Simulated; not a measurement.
# F6NaBiCs2, a composed functional: a self-consistent calculation at fixed positions

Program: an electronic-structure code (development build), plane waves with its own PAW datasets. The cell is strained, with displaced atoms. It was generated, and needn't be a real material.

## Input

Lengths are in Å, energies in eV and positions fractional. Keys for the starting density, mixing and convergence are left out.

```yaml
crystal:
  lattice:
    - [-0.034605, 4.557144, 4.64818]
    - [4.645657, -0.090096, 4.703671]
    - [4.563348, 4.530327, -0.007788]
  atoms:
    - { symbol: F, position: [0.767956, 0.225562, 0.249637] }
    - { symbol: F, position: [0.235758, 0.747065, 0.249435] }
    - { symbol: F, position: [0.24516, 0.756236, 0.758077] }
    - { symbol: F, position: [0.757366, 0.236132, 0.749999] }
    - { symbol: F, position: [0.223692, 0.250904, 0.768346] }
    - { symbol: F, position: [0.765311, 0.770335, 0.225173] }
    - { symbol: Na, position: [0.501693, 0.500186, 0.501502] }
    - { symbol: Bi, position: [0.006161, 0.001781, 0.995082] }
    - { symbol: Cs, position: [0.249218, 0.250458, 0.256998] }
    - { symbol: Cs, position: [0.751026, 0.753812, 0.749895] }
kpoints:
  mp_grid: { grid: [4, 4, 4], shift: [0.5, 0.0, 0.0] }
magnetization:
  spin_polarized: false
scf:
  occupations: { method: fermi_dirac, width: 0.0393 }
  lower_state_search: "off"
hamiltonian:
  pseudopotentials: { kind: paw }
  xc:
    exchange: { pbe: { weight: 1.0, kappa: 1.092, mu: 0.2546 } }
    correlation: { pbe: { weight: 1.0, beta: 0.0331 } }
basis:
  ecutwfc: 420
```

## Result

- Free energy: -30356.3402 eV per cell, -3035.6340 eV per atom (its zero depends on the PAW datasets)
- Energy extrapolated to zero smearing: -30356.3402 eV per cell
- Valence electrons: 84
- k-points at the start of the run: 32
- Spin: not polarised

Electrons near each atom are the smooth valence density's integral over a sphere (radii in Å: F 0.96, Na 1.40, Bi 1.40, Cs 1.40). The spheres may overlap, only waves up to 11 Å⁻¹ are summed, and the values aren't ionic charges.

| Atom | Electrons |
|---|---|
| F 1 | 6.71 |
| F 2 | 6.71 |
| F 3 | 6.71 |
| F 4 | 6.70 |
| F 5 | 6.71 |
| F 6 | 6.71 |
| Na 7 | 8.27 |
| Bi 8 | 12.73 |
| Cs 9 | 6.70 |
| Cs 10 | 6.70 |

Long-wave Fourier components of the smooth valence density, as its integral over the cell times exp(-iG·r), in electrons:

| h k l | d, Å | Re | Im |
|---|---|---|---|
| 0 1 0 | 5.434 | 6.43 | -0.08 |
| 1 0 0 | 5.349 | 7.35 | -0.32 |
| 0 0 1 | 5.306 | 5.56 | 0.48 |
| 1 1 1 | 5.294 | 5.62 | -0.01 |
| 1 1 0 | 4.679 | 20.7 | 1.11 |
| 0 1 1 | 4.620 | 20.5 | 0.20 |
| 1 0 1 | 4.587 | 20.5 | -0.43 |
| 1 2 1 | 3.304 | 11.2 | 1.08 |
| 0 1 -1 | 3.298 | 11.2 | 1.10 |
| 1 -1 0 | 3.297 | 11.2 | 2.46 |
| 1 0 -1 | 3.272 | 11.3 | -0.19 |
| 2 1 1 | 3.254 | 11.1 | -2.92 |
| 1 1 2 | 3.215 | 10.6 | -0.92 |
| 1 2 0 | 2.838 | -0.61 | -0.01 |

This state isn't known to be the ground state.
